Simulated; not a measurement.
# Ba4Sb2, PBE: a self-consistent calculation at fixed positions

Program: an electronic-structure code (development build), plane waves with its own PAW datasets. The cell is a known structure type with other elements put in, at an estimated volume. It was generated, and needn't be a real material.

## Input

Lengths are in Å, energies in eV and positions fractional. Keys for the starting density, mixing and convergence are left out.

```yaml
crystal:
  lattice:
    - [0.0, 5.289058, 0.0]
    - [5.289058, 0.0, 0.0]
    - [2.644529, 2.644529, -8.949128]
  atoms:
    - { symbol: Ba, position: [0.5, 0.0, 0.0] }
    - { symbol: Ba, position: [0.0, 0.5, 0.0] }
    - { symbol: Ba, position: [0.325, 0.325, 0.35] }
    - { symbol: Ba, position: [0.675, 0.675, 0.65] }
    - { symbol: Sb, position: [0.136, 0.136, 0.728] }
    - { symbol: Sb, position: [0.864, 0.864, 0.272] }
kpoints:
  mp_grid: { grid: [4, 4, 2], shift: [0.0, 0.0, 0.0] }
magnetization:
  spin_polarized: false
scf:
  occupations: { method: fermi_dirac, width: 0.0686 }
  lower_state_search: "off"
hamiltonian:
  pseudopotentials: { kind: paw }
  xc: pbe
basis:
  ecutwfc: 420
```

## Result

- Free energy: -36772.2869 eV per cell, -6128.7145 eV per atom (its zero depends on the PAW datasets)
- Energy extrapolated to zero smearing: -36772.2516 eV per cell
- Valence electrons: 70
- k-points at the start of the run: 14
- Spin: not polarised

Electrons near each atom are the smooth valence density's integral over a sphere (radii in Å: Ba 1.40, Sb 1.40). The spheres may overlap, only waves up to 11 Å⁻¹ are summed, and the values aren't ionic charges.

| Atom | Electrons |
|---|---|
| Ba 1 | 7.42 |
| Ba 2 | 7.42 |
| Ba 3 | 7.35 |
| Ba 4 | 7.35 |
| Sb 5 | 13.17 |
| Sb 6 | 13.17 |

Long-wave Fourier components of the smooth valence density, as its integral over the cell times exp(-iG·r), in electrons:

| h k l | d, Å | Re | Im |
|---|---|---|---|
| 0 0 1 | 8.949 | 3.31 | 0.00 |
| 0 1 0 | 5.072 | 10.3 | 0.00 |
| 0 1 1 | 5.072 | 10.3 | 0.00 |
| 1 0 0 | 5.072 | 10.3 | 0.00 |
| 1 0 1 | 5.072 | 10.3 | 0.00 |
| 0 0 2 | 4.475 | -14.3 | 0.00 |
| 0 1 2 | 3.958 | -8.35 | 0.00 |
| 0 1 -1 | 3.958 | -8.35 | 0.00 |
| 1 0 2 | 3.958 | -8.35 | 0.00 |
| 1 0 -1 | 3.958 | -8.35 | 0.00 |
| 1 1 1 | 3.740 | 21.2 | 0.00 |
| 1 -1 0 | 3.740 | 21.2 | 0.00 |
| 1 1 0 | 3.451 | -16.2 | 0.00 |
| 1 1 2 | 3.451 | -16.2 | 0.00 |

This state isn't known to be the ground state.
